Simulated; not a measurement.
# MgC2N2, r2SCAN: a self-consistent calculation at fixed positions

Program: an electronic-structure code (development build), plane waves with its own PAW datasets. The system is an isolated atom, molecule or cluster in a periodic box.

## Input

Lengths are in Å, energies in eV and positions fractional. Keys for the starting density, mixing and convergence are left out.

```yaml
crystal:
  lattice:
    - [15.311557, 0.0, 0.0]
    - [0.0, 15.311557, 0.0]
    - [0.0, 0.0, 15.311557]
  atoms:
    - { symbol: Mg, position: [0.5, 0.5, 0.5] }
    - { symbol: C, position: [0.619650085, 0.5, 0.583004916] }
    - { symbol: "N", position: [0.681897694, 0.5, 0.626187982] }
    - { symbol: C, position: [0.380349915, 0.5, 0.583004916] }
    - { symbol: "N", position: [0.318102306, 0.5, 0.626187982] }
kpoints:
  mp_grid: { grid: [1, 1, 1], shift: [0.0, 0.0, 0.0] }
magnetization:
  spin_polarized: false
scf:
  occupations: { method: gaussian, width: 0.1438 }
  lower_state_search: "off"
hamiltonian:
  pseudopotentials: { kind: paw }
  xc: r2scan
basis:
  ecutwfc: 500
```

## Result

- Free energy: -3195.5425 eV per cell, -639.1085 eV per atom (its zero depends on the PAW datasets)
- Energy extrapolated to zero smearing: -3195.5425 eV per cell
- Valence electrons: 28
- k-points at the start of the run: 1
- Spin: not polarised

Electrons near each atom are the smooth valence density's integral over a sphere (radii in Å: Mg 1.40, C 1.06, N 1.02). The spheres may overlap, only waves up to 11 Å⁻¹ are summed, and the values aren't ionic charges.

| Atom | Electrons |
|---|---|
| Mg 1 | 8.70 |
| C 2 | 4.59 |
| N 3 | 5.23 |
| C 4 | 4.59 |
| N 5 | 5.23 |

Long-wave Fourier components of the smooth valence density, as its integral over the cell times exp(-iG·r), in electrons:

| h k l | d, Å | Re | Im |
|---|---|---|---|
| 0 0 1 | 15.312 | -23.3 | 11.6 |
| 0 1 0 | 15.312 | -27.5 | 0.00 |
| 1 0 0 | 15.312 | -19.2 | 0.00 |
| 0 1 1 | 10.827 | 22.9 | -11.3 |
| 0 1 -1 | 10.827 | 22.9 | 11.3 |
| 1 0 1 | 10.827 | 16.8 | -6.00 |
| 1 0 -1 | 10.827 | 16.8 | 6.00 |
| 1 1 0 | 10.827 | 18.8 | 0.00 |
| 1 -1 0 | 10.827 | 18.8 | 0.00 |
| 1 1 1 | 8.840 | -16.6 | 5.87 |
| 1 1 -1 | 8.840 | -16.6 | -5.87 |
| 1 -1 1 | 8.840 | -16.6 | 5.87 |
| 1 -1 -1 | 8.840 | -16.6 | -5.87 |
| 0 0 2 | 7.656 | 12.3 | -16.5 |

This state isn't known to be the ground state.
